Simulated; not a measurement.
# Hg4Cl4, PBE: a self-consistent calculation at fixed positions

Program: an electronic-structure code (development build), plane waves with its own PAW datasets. The cell is strained, with displaced atoms. It was generated, and needn't be a real material.

## Input

Lengths are in Å, energies in eV and positions fractional. Keys for the starting density, mixing and convergence are left out.

```yaml
crystal:
  lattice:
    - [-2.231696, 2.096683, 5.334648]
    - [4.606463, 0.059058, 0.03451]
    - [2.349812, 7.046898, -5.597013]
  atoms:
    - { symbol: Hg, position: [0.190069, 0.12039, 0.948497] }
    - { symbol: Hg, position: [0.678353, 0.134122, 0.427502] }
    - { symbol: Hg, position: [0.300785, 0.848926, 0.562153] }
    - { symbol: Hg, position: [0.845132, 0.906816, 0.056847] }
    - { symbol: Cl, position: [0.99907, 0.314338, 0.342476] }
    - { symbol: Cl, position: [0.50155, 0.31895, 0.832966] }
    - { symbol: Cl, position: [0.490286, 0.671795, 0.15342] }
    - { symbol: Cl, position: [0.016585, 0.647931, 0.664916] }
kpoints:
  mp_grid: { grid: [3, 4, 2], shift: [0.0, 0.0, 0.0] }
magnetization:
  spin_polarized: false
scf:
  occupations: { method: fermi_dirac }
  lower_state_search: "off"
hamiltonian:
  pseudopotentials: { kind: paw }
  xc: pbe
basis:
  ecutwfc: 420
```

## Result

- Free energy: -59574.8517 eV per cell, -7446.8565 eV per atom (its zero depends on the PAW datasets)
- Energy extrapolated to zero smearing: -59574.8517 eV per cell
- Valence electrons: 108
- k-points at the start of the run: 14
- Spin: not polarised

Electrons near each atom are the smooth valence density's integral over a sphere (radii in Å: Hg 1.40, Cl 1.28). The spheres may overlap, only waves up to 11 Å⁻¹ are summed, and the values aren't ionic charges.

| Atom | Electrons |
|---|---|
| Hg 1 | 18.66 |
| Hg 2 | 18.65 |
| Hg 3 | 18.75 |
| Hg 4 | 18.60 |
| Cl 5 | 6.33 |
| Cl 6 | 6.24 |
| Cl 7 | 6.19 |
| Cl 8 | 6.44 |

Long-wave Fourier components of the smooth valence density, as the integral over the cell of the density times exp(-iG·r), in electrons:

| h k l | d, Å | Re | Im |
|---|---|---|---|
| 0 0 1 | 8.593 | 1.20 | -1.25 |
| 1 0 0 | 5.506 | 3.02 | -3.47 |
| 1 0 -1 | 5.410 | -8.45 | -0.25 |
| 0 0 2 | 4.297 | 36.3 | 0.38 |
| 0 1 0 | 4.262 | 34.3 | -1.75 |
| 1 -1 -1 | 4.212 | 36.5 | 0.18 |
| 1 0 1 | 4.120 | 34.3 | -0.74 |
| 0 1 1 | 4.072 | 2.08 | -5.31 |
| 1 0 -2 | 4.002 | 8.29 | 0.23 |
| 1 -1 0 | 3.969 | -2.46 | -0.18 |
| 1 -1 -2 | 3.619 | 1.02 | 0.49 |
| 0 1 -1 | 3.607 | 7.89 | 0.17 |
| 0 1 2 | 3.285 | 68.8 | 1.44 |
| 1 -1 1 | 3.200 | 67.2 | -1.07 |

This state isn't known to be the ground state.
